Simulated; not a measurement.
# Cr4O6, r2SCAN: a self-consistent calculation at fixed positions

Program: an electronic-structure code (development build), plane waves with its own PAW datasets. The cell is strained, with displaced atoms. It was generated, and needn't be a real material.

## Input

Lengths are in Å, energies in eV and positions fractional. Keys for the starting density, mixing and convergence are left out.

```yaml
crystal:
  lattice:
    - [5.4285048, 0.00271263, 0.00980899]
    - [3.1158805, 4.44277823, 0.00826215]
    - [3.12195065, 1.62285969, 4.16009065]
  atoms:
    - { symbol: Cr, position: [0.09066378, 0.09144093, 0.10221031] }
    - { symbol: Cr, position: [0.38584441, 0.4029224, 0.41182844] }
    - { symbol: Cr, position: [0.89693274, 0.90252946, 0.90166319] }
    - { symbol: Cr, position: [0.60453564, 0.6022505, 0.59732607] }
    - { symbol: O, position: [0.70569223, 0.78927119, 0.25661636] }
    - { symbol: O, position: [0.24581102, 0.70839081, 0.79101183] }
    - { symbol: O, position: [0.79622584, 0.24910697, 0.7096885] }
    - { symbol: O, position: [0.29463519, 0.19483673, 0.76026807] }
    - { symbol: O, position: [0.73954133, 0.29763069, 0.20338057] }
    - { symbol: O, position: [0.19844013, 0.75486978, 0.30438465] }
kpoints:
  mp_grid: { grid: [4, 4, 4], shift: [0.5, 0.5, 0.0] }
magnetization:
  spin_polarized: false
scf:
  occupations: { method: fermi_dirac, width: 0.0181 }
  lower_state_search: "off"
hamiltonian:
  pseudopotentials: { kind: paw }
  xc: r2scan
basis:
  ecutwfc: 500
```

## Result

- Free energy: -16919.7124 eV per cell, -1691.9712 eV per atom (its zero depends on the PAW datasets)
- Energy extrapolated to zero smearing: -16919.7090 eV per cell
- Valence electrons: 92
- k-points at the start of the run: 32
- Spin: not polarised

Electrons near each atom are the smooth valence density's integral over a sphere (radii in Å: Cr 1.40, O 0.95). The spheres may overlap, only waves up to 11 Å⁻¹ are summed, and the values aren't ionic charges.

| Atom | Electrons |
|---|---|
| Cr 1 | 18.74 |
| Cr 2 | 18.31 |
| Cr 3 | 18.53 |
| Cr 4 | 18.52 |
| O 5 | 6.54 |
| O 6 | 6.43 |
| O 7 | 6.50 |
| O 8 | 6.50 |
| O 9 | 6.39 |
| O 10 | 6.57 |

Long-wave Fourier components of the smooth valence density, as its integral over the cell times exp(-iG·r), in electrons:

| h k l | d, Å | Re | Im |
|---|---|---|---|
| 1 1 1 | 4.599 | 1.53 | -0.37 |
| 0 0 1 | 4.154 | -0.69 | 0.48 |
| 0 1 0 | 4.136 | 0.76 | 0.82 |
| 1 0 0 | 4.136 | 1.10 | 0.23 |
| 1 0 1 | 3.678 | 22.2 | 0.54 |
| 0 1 1 | 3.675 | 23.6 | -0.82 |
| 1 1 0 | 3.671 | 22.1 | 0.32 |
| 1 1 2 | 2.709 | -34.7 | -0.16 |
| 2 1 1 | 2.697 | -35.5 | -0.35 |
| 1 2 1 | 2.696 | -34.7 | -1.39 |
| 0 1 -1 | 2.509 | 25.0 | -0.53 |
| 1 0 -1 | 2.509 | 24.5 | 1.60 |
| 1 -1 0 | 2.503 | 24.9 | 0.04 |
| 2 1 2 | 2.332 | 0.23 | -0.94 |

This state isn't known to be the ground state.
